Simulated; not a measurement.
# Br8Nb2, a composed functional: a self-consistent calculation at fixed positions

Program: an electronic-structure code (development build), plane waves with its own PAW datasets. The cell is a known structure type with other elements put in, at an estimated volume. It was generated, and needn't be a real material.

## Input

Lengths are in Å, energies in eV and positions fractional. Keys for the starting density, mixing and convergence are left out.

```yaml
crystal:
  lattice:
    - [0.0, 7.218558, 0.0]
    - [4.149068, -3.609279, 4.67997]
    - [4.462842, 3.609279, -4.67997]
  atoms:
    - { symbol: Br, position: [0.66734, 0.19182, 0.85714] }
    - { symbol: Br, position: [0.33266, 0.80818, 0.14286] }
    - { symbol: Br, position: [0.26673, 0.7441, 0.69806] }
    - { symbol: Br, position: [0.22069, 0.2559, 0.30194] }
    - { symbol: Br, position: [0.73327, 0.2559, 0.30194] }
    - { symbol: Br, position: [0.77931, 0.7441, 0.69806] }
    - { symbol: Br, position: [0.2132, 0.24133, 0.81493] }
    - { symbol: Br, position: [0.7868, 0.75867, 0.18507] }
    - { symbol: Nb, position: [0.22198, 0.0, 0.0] }
    - { symbol: Nb, position: [0.77802, 0.0, 0.0] }
kpoints:
  mp_grid: { grid: [2, 2, 2], shift: [0, 0, 0] }
magnetization:
  spin_polarized: false
scf:
  occupations: { method: fermi_dirac, width: 0.1132 }
hamiltonian:
  pseudopotentials: { kind: paw }
  xc:
    exchange: hjs_pbesol
    correlation: pbesol
    exx: { coeff: 0.33, omega: 0.254 }
basis:
  ecutwfc: 420
```

## Result

The hybrid ran on the mesh above. Its free energy and density were then corrected to a 3×3×3 mesh, by adding the change that a PBEsol run showed between the two meshes.

- Free energy: -31097.2148 eV per cell, -3109.7215 eV per atom (its zero depends on the PAW datasets)
- Valence electrons: 82
- k-points at the start of the run: 6
- Spin: not polarised

Electrons near each atom are the smooth valence density's integral over a sphere (radii in Å: Br 1.40, Nb 1.40). The spheres may overlap, only waves up to 11 Å⁻¹ are summed, and the values aren't ionic charges.

| Atom | Electrons |
|---|---|
| Br 1 | 6.23 |
| Br 2 | 6.23 |
| Br 3 | 6.15 |
| Br 4 | 6.15 |
| Br 5 | 6.15 |
| Br 6 | 6.15 |
| Br 7 | 6.16 |
| Br 8 | 6.16 |
| Nb 9 | 11.33 |
| Nb 10 | 11.33 |

Long-wave Fourier components of the smooth valence density, as its integral over the cell times exp(-iG·r), in electrons:

| h k l | d, Å | Re | Im |
|---|---|---|---|
| 0 0 1 | 6.444 | 26.1 | 0.00 |
| 0 1 0 | 6.232 | 25.4 | 0.00 |
| 1 -1 1 | 5.716 | 1.61 | 0.00 |
| 1 0 0 | 5.716 | 1.61 | 0.00 |
| 1 0 1 | 5.531 | 3.33 | 0.00 |
| 1 -1 0 | 5.531 | 3.33 | 0.00 |
| 0 1 -1 | 4.680 | 24.0 | 0.00 |
| 0 1 1 | 4.303 | 17.7 | 0.00 |
| 1 0 -1 | 3.611 | -0.70 | 0.00 |
| 1 -1 2 | 3.611 | -0.70 | 0.00 |
| 2 -1 1 | 3.609 | -14.6 | 0.00 |
| 1 1 0 | 3.535 | 0.43 | 0.00 |
| 1 -2 1 | 3.535 | 0.43 | 0.00 |
| 1 0 2 | 3.472 | 0.88 | 0.00 |

This state isn't known to be the ground state.
